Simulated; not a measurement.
# TbO2, BLYP: a self-consistent calculation at fixed positions

Program: an electronic-structure code (development build), plane waves with its own PAW datasets. The cell is strained, with displaced atoms. It was generated, and needn't be a real material.

## Input

Lengths are in Å, energies in eV and positions fractional. Keys for the starting density, mixing and convergence are left out.

```yaml
crystal:
  lattice:
    - [0.02454, 2.547736, 2.553559]
    - [2.570881, 0.029282, 2.548818]
    - [2.597022, 2.569135, 0.003141]
  atoms:
    - { symbol: Tb, position: [0.040528, 0.972865, 0.967012] }
    - { symbol: O, position: [0.201593, 0.276857, 0.239519] }
    - { symbol: O, position: [0.712761, 0.787008, 0.737813] }
kpoints:
  mp_grid: { grid: [6, 6, 6], shift: [0.0, 0.0, 0.0] }
magnetization:
  spin_polarized: false
scf:
  occupations: { method: fermi_dirac }
  lower_state_search: "off"
hamiltonian:
  pseudopotentials: { kind: paw }
  xc: blyp
basis:
  ecutwfc: 420
```

## Result

- Free energy: -11101.8169 eV per cell, -3700.6056 eV per atom (its zero depends on the PAW datasets)
- Energy extrapolated to zero smearing: -11101.6140 eV per cell
- Valence electrons: 31
- k-points at the start of the run: 112
- Spin: not polarised

Electrons near each atom are the smooth valence density's integral over a sphere (radii in Å: Tb 1.40, O 0.95). The spheres may overlap, only waves up to 11 Å⁻¹ are summed, and the values aren't ionic charges.

| Atom | Electrons |
|---|---|
| Tb 1 | 17.48 |
| O 2 | 5.75 |
| O 3 | 5.76 |

Long-wave Fourier components of the smooth valence density, as its integral over the cell times exp(-iG·r), in electrons:

| h k l | d, Å | Re | Im |
|---|---|---|---|
| 1 1 1 | 2.972 | 10.9 | 1.34 |
| 0 0 1 | 2.967 | 11.2 | 2.36 |
| 1 0 0 | 2.934 | 11.4 | -2.77 |
| 0 1 0 | 2.927 | 11.5 | 1.86 |
| 0 1 1 | 2.571 | 1.42 | 4.81 |
| 1 1 0 | 2.550 | 2.03 | -1.40 |
| 1 0 1 | 2.543 | 2.48 | -3.17 |
| 1 1 2 | 1.826 | 11.5 | 3.26 |
| 1 0 -1 | 1.811 | 11.0 | -1.86 |
| 1 2 1 | 1.810 | 11.5 | 1.56 |
| 2 1 1 | 1.804 | 11.2 | 1.23 |
| 0 1 -1 | 1.798 | 11.4 | -1.64 |
| 1 -1 0 | 1.791 | 10.4 | -0.29 |
| 1 2 2 | 1.556 | 4.67 | 2.36 |

This state isn't known to be the ground state.
